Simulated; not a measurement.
# Pd4TlYb, PBE: a self-consistent calculation at fixed positions

Program: an electronic-structure code (development build), plane waves with its own PAW datasets. The cell is a known structure type with other elements put in, at an estimated volume. It was generated, and needn't be a real material.

## Input

Lengths are in Å, energies in eV and positions fractional. Keys for the starting density, mixing and convergence are left out.

```yaml
crystal:
  lattice:
    - [0.0, 3.643976, 3.643976]
    - [3.643976, 0.0, 3.643976]
    - [3.643976, 3.643976, 0.0]
  atoms:
    - { symbol: Pd, position: [0.37413, 0.37413, 0.37413] }
    - { symbol: Pd, position: [0.87761, 0.37413, 0.37413] }
    - { symbol: Pd, position: [0.37413, 0.37413, 0.87761] }
    - { symbol: Pd, position: [0.37413, 0.87761, 0.37413] }
    - { symbol: Tl, position: [0.0, 0.0, 0.0] }
    - { symbol: Yb, position: [0.75, 0.75, 0.75] }
kpoints:
  mp_grid: { grid: [4, 4, 4], shift: [0.0, 0.0, 0.0] }
magnetization:
  spin_polarized: false
scf:
  occupations: { method: methfessel_paxton, width: 0.0909 }
  lower_state_search: "off"
hamiltonian:
  pseudopotentials: { kind: paw }
  xc: pbe
basis:
  ecutwfc: 420
```

## Result

- Free energy: -53132.7192 eV per cell, -8855.4532 eV per atom (its zero depends on the PAW datasets)
- Energy extrapolated to zero smearing: -53132.7289 eV per cell
- Valence electrons: 109
- k-points at the start of the run: 8
- Spin: not polarised

Electrons near each atom are the smooth valence density's integral over a sphere (radii in Å: Pd 1.40, Tl 1.40, Yb 1.40). The spheres may overlap, only waves up to 11 Å⁻¹ are summed, and the values aren't ionic charges.

| Atom | Electrons |
|---|---|
| Pd 1 | 17.65 |
| Pd 2 | 17.65 |
| Pd 3 | 17.65 |
| Pd 4 | 17.65 |
| Tl 5 | 11.41 |
| Yb 6 | 22.18 |

Long-wave Fourier components of the smooth valence density, as its integral over the cell times exp(-iG·r), in electrons:

| h k l | d, Å | Re | Im |
|---|---|---|---|
| 0 1 0 | 4.208 | -10.7 | -1.21 |
| 1 0 0 | 4.208 | -10.7 | -1.21 |
| 1 1 1 | 4.208 | -10.7 | 1.21 |
| 0 0 1 | 4.208 | -10.7 | -1.21 |
| 0 1 1 | 3.644 | -10.5 | 0.00 |
| 1 0 1 | 3.644 | -10.5 | 0.00 |
| 1 1 0 | 3.644 | -10.5 | 0.00 |
| 1 -1 0 | 2.577 | 20.5 | 0.00 |
| 0 1 -1 | 2.577 | 20.5 | 0.00 |
| 1 0 -1 | 2.577 | 20.5 | 0.00 |
| 1 2 1 | 2.577 | 20.5 | 0.00 |
| 2 1 1 | 2.577 | 20.5 | 0.00 |
| 1 1 2 | 2.577 | 20.5 | 0.00 |
| 0 1 2 | 2.197 | 16.5 | -24.9 |

This state isn't known to be the ground state.
